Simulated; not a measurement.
# ReO6Sr2Zn, ωPBEh: a self-consistent calculation at fixed positions

Program: an electronic-structure code (development build), plane waves with its own PAW datasets. The cell is strained, with displaced atoms. It was generated, and needn't be a real material.

## Input

Lengths are in Å, energies in eV and positions fractional. Keys for the starting density, mixing and convergence are left out.

```yaml
crystal:
  lattice:
    - [0.029503, 5.443052, -0.111923]
    - [5.527361, 0.029503, -0.064786]
    - [2.824917, 2.816584, -4.006175]
  atoms:
    - { symbol: Re, position: [0.509652, 0.499621, 0.99704] }
    - { symbol: O, position: [0.262958, 0.261242, 0.477478] }
    - { symbol: O, position: [0.733581, 0.749899, 0.519265] }
    - { symbol: O, position: [0.235584, 0.298997, 0.989526] }
    - { symbol: O, position: [0.302196, 0.769961, 0.986427] }
    - { symbol: O, position: [0.785093, 0.70961, 0.992176] }
    - { symbol: O, position: [0.700089, 0.20861, 0.001056] }
    - { symbol: Sr, position: [0.741213, 0.255948, 0.505242] }
    - { symbol: Sr, position: [0.271277, 0.759525, 0.483352] }
    - { symbol: Zn, position: [0.003671, 0.986249, 0.003079] }
kpoints:
  mp_grid: { grid: [3, 2, 3], shift: [0, 0, 0] }
magnetization:
  spin_polarized: false
scf:
  occupations: { method: gaussian, width: 0.1207 }
hamiltonian:
  pseudopotentials: { kind: paw }
  xc: wpbeh
basis:
  ecutwfc: 420
```

## Result

The hybrid ran on the mesh above. Its free energy and density were then corrected to a 4×4×5 mesh, by adding the change that a PBE run showed between the two meshes.

- Free energy: -24680.6808 eV per cell, -2468.0681 eV per atom (its zero depends on the PAW datasets)
- Valence electrons: 83
- k-points at the start of the run: 10
- Spin: not polarised

Electrons near each atom are the smooth valence density's integral over a sphere (radii in Å: Re 1.40, O 0.95, Sr 1.40, Zn 1.40). The spheres may overlap, only waves up to 11 Å⁻¹ are summed, and the values aren't ionic charges.

| Atom | Electrons |
|---|---|
| Re 1 | 15.04 |
| O 2 | 5.81 |
| O 3 | 5.83 |
| O 4 | 5.80 |
| O 5 | 5.85 |
| O 6 | 5.83 |
| O 7 | 5.82 |
| Sr 8 | 8.08 |
| Sr 9 | 8.09 |
| Zn 10 | 11.90 |

Long-wave Fourier components of the smooth valence density, as its integral over the cell times exp(-iG·r), in electrons:

| h k l | d, Å | Re | Im |
|---|---|---|---|
| 0 1 1 | 4.565 | -2.58 | 0.50 |
| 1 0 1 | 4.555 | -2.20 | -0.10 |
| 0 1 0 | 4.466 | -2.10 | 1.03 |
| 1 0 0 | 4.384 | -4.74 | 0.36 |
| 0 0 1 | 3.914 | 17.8 | 0.47 |
| 1 1 1 | 3.896 | 16.5 | 1.78 |
| 1 -1 0 | 3.857 | 16.6 | -0.88 |
| 1 1 2 | 2.827 | 14.8 | 0.84 |
| 1 -1 1 | 2.765 | 14.3 | -1.02 |
| 0 2 1 | 2.763 | 16.9 | -1.05 |
| 1 -1 -1 | 2.730 | 14.2 | -1.59 |
| 2 0 1 | 2.720 | 16.6 | -0.93 |
| 1 1 0 | 2.700 | 13.6 | 0.81 |
| 1 0 2 | 2.391 | 2.47 | -0.32 |

This state isn't known to be the ground state.
